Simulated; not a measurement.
# Ru4Th2, PBE: a self-consistent calculation at fixed positions

Program: an electronic-structure code (development build), plane waves with its own PAW datasets. The cell is disordered. It was generated, and needn't be a real material.

## Input

Lengths are in Å, energies in eV and positions fractional. Keys for the starting density, mixing and convergence are left out.

```yaml
crystal:
  lattice:
    - [5.295459, 0.485659, -0.386321]
    - [1.029427, 4.846484, 0.346211]
    - [-0.184637, 0.015609, 4.79026]
  atoms:
    - { symbol: Ru, position: [0.687865, 0.872777, 0.355262] }
    - { symbol: Ru, position: [0.775768, 0.078323, 0.909994] }
    - { symbol: Ru, position: [0.137487, 0.975184, 0.30837] }
    - { symbol: Ru, position: [0.275045, 0.993618, 0.817198] }
    - { symbol: Th, position: [0.998371, 0.508079, 0.004554] }
    - { symbol: Th, position: [0.47525, 0.434117, 0.465929] }
kpoints:
  mp_grid: { grid: [4, 4, 4], shift: [0.5, 0.5, 0.0] }
magnetization:
  spin_polarized: false
scf:
  occupations: { method: fermi_dirac }
  lower_state_search: "off"
hamiltonian:
  pseudopotentials: { kind: paw }
  xc: pbe
basis:
  ecutwfc: 420
```

## Result

- Free energy: -49981.1591 eV per cell, -8330.1932 eV per atom (its zero depends on the PAW datasets)
- Energy extrapolated to zero smearing: -49981.0537 eV per cell
- Valence electrons: 88
- k-points at the start of the run: 32
- Spin: not polarised

Electrons near each atom are the smooth valence density's integral over a sphere (radii in Å: Ru 1.40, Th 1.40). The spheres may overlap, only waves up to 11 Å⁻¹ are summed, and the values aren't ionic charges.

| Atom | Electrons |
|---|---|
| Ru 1 | 15.37 |
| Ru 2 | 15.59 |
| Ru 3 | 15.54 |
| Ru 4 | 15.23 |
| Th 5 | 8.89 |
| Th 6 | 8.84 |

Long-wave Fourier components of the smooth valence density, as its integral over the cell times exp(-iG·r), in electrons:

| h k l | d, Å | Re | Im |
|---|---|---|---|
| 1 0 0 | 5.056 | 3.74 | 1.07 |
| 0 0 1 | 4.740 | 3.82 | -5.36 |
| 0 1 0 | 4.729 | 32.0 | 3.08 |
| 1 1 0 | 4.124 | 2.89 | -2.12 |
| 1 0 -1 | 3.718 | 7.58 | 5.52 |
| 0 1 1 | 3.532 | 13.5 | -7.22 |
| 1 0 1 | 3.246 | 13.4 | -0.79 |
| 0 1 -1 | 3.189 | -5.88 | -7.18 |
| 1 1 -1 | 3.145 | -2.17 | -1.25 |
| 1 1 1 | 3.079 | 2.33 | 2.51 |
| 1 -1 0 | 3.031 | 3.81 | -0.94 |
| 1 -1 -1 | 2.742 | -15.7 | 12.6 |
| 2 1 0 | 2.572 | -18.3 | -9.97 |
| 2 0 0 | 2.528 | -17.3 | -7.79 |

This state isn't known to be the ground state.
